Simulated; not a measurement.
# Au2Sr2B2, LDA with spin-orbit coupling: a self-consistent calculation at fixed positions

Program: an electronic-structure code (development build), plane waves with its own PAW datasets. The cell is a known structure type with other elements put in, then strained and with its atoms displaced. It was generated, and needn't be a real material.

## Input

Lengths are in Å, energies in eV and positions fractional. Keys for the starting density, mixing and convergence are left out.

```yaml
crystal:
  lattice:
    - [2.091526, 3.522506, 0.067911]
    - [-2.103451, 3.529391, 0.07048]
    - [-0.004781, 0.148718, 7.664128]
  atoms:
    - { symbol: Au, position: [0.012133, 0.008402, 0.002224] }
    - { symbol: Au, position: [0.998577, 0.039368, 0.493394] }
    - { symbol: Sr, position: [0.352584, 0.286552, 0.263302] }
    - { symbol: Sr, position: [0.634512, 0.689967, 0.745417] }
    - { symbol: B, position: [0.333334, 0.322376, 0.753455] }
    - { symbol: B, position: [0.655029, 0.651707, 0.258616] }
kpoints:
  mp_grid: { grid: [5, 5, 3], shift: [0.5, 0.5, 0.5] }
magnetization:
  noncollinear: true
  spin_orbit: true
scf:
  occupations: { method: fermi_dirac }
hamiltonian:
  pseudopotentials: { kind: paw_fr }
  xc: lda
basis:
  ecutwfc: 420
```

## Result

- Free energy: -32984.4831 eV per cell, -5497.4138 eV per atom (its zero depends on the PAW datasets)
- Energy extrapolated to zero smearing: -32984.4301 eV per cell
- Valence electrons: 64
- k-points at the start of the run: 38
- Spin: spinor wavefunctions, with every site's spin moment under 0.01 μB

Electrons near each atom are the smooth valence density's integral over a sphere (radii in Å: Au 1.40, Sr 1.40, B 1.15). The spheres may overlap, only waves up to 11 Å⁻¹ are summed, and the values aren't ionic charges.

| Atom | Electrons |
|---|---|
| Au 1 | 17.77 |
| Au 2 | 17.84 |
| Sr 3 | 8.47 |
| Sr 4 | 8.42 |
| B 5 | 2.37 |
| B 6 | 2.38 |

Long-wave Fourier components of the smooth valence density, as its integral over the cell times exp(-iG·r), in electrons:

| h k l | d, Å | Re | Im |
|---|---|---|---|
| 0 0 1 | 7.660 | -1.04 | -0.94 |
| 0 0 2 | 3.830 | 12.3 | 1.70 |
| 0 1 0 | 3.610 | 21.4 | -4.42 |
| 1 0 0 | 3.599 | 17.9 | -1.27 |
| 1 1 0 | 3.524 | 18.5 | -5.72 |
| 0 1 1 | 3.292 | -6.74 | 1.41 |
| 1 0 1 | 3.282 | -5.08 | -1.87 |
| 1 1 1 | 3.250 | 6.25 | 1.24 |
| 0 1 -1 | 3.239 | 7.77 | 3.79 |
| 1 0 -1 | 3.234 | 5.73 | 0.01 |
| 1 1 -1 | 3.155 | -4.91 | 1.23 |
| 0 1 2 | 2.655 | 24.7 | -2.45 |
| 1 0 2 | 2.648 | 27.2 | -0.24 |
| 1 1 2 | 2.645 | 24.9 | -2.97 |

This state isn't known to be the ground state.
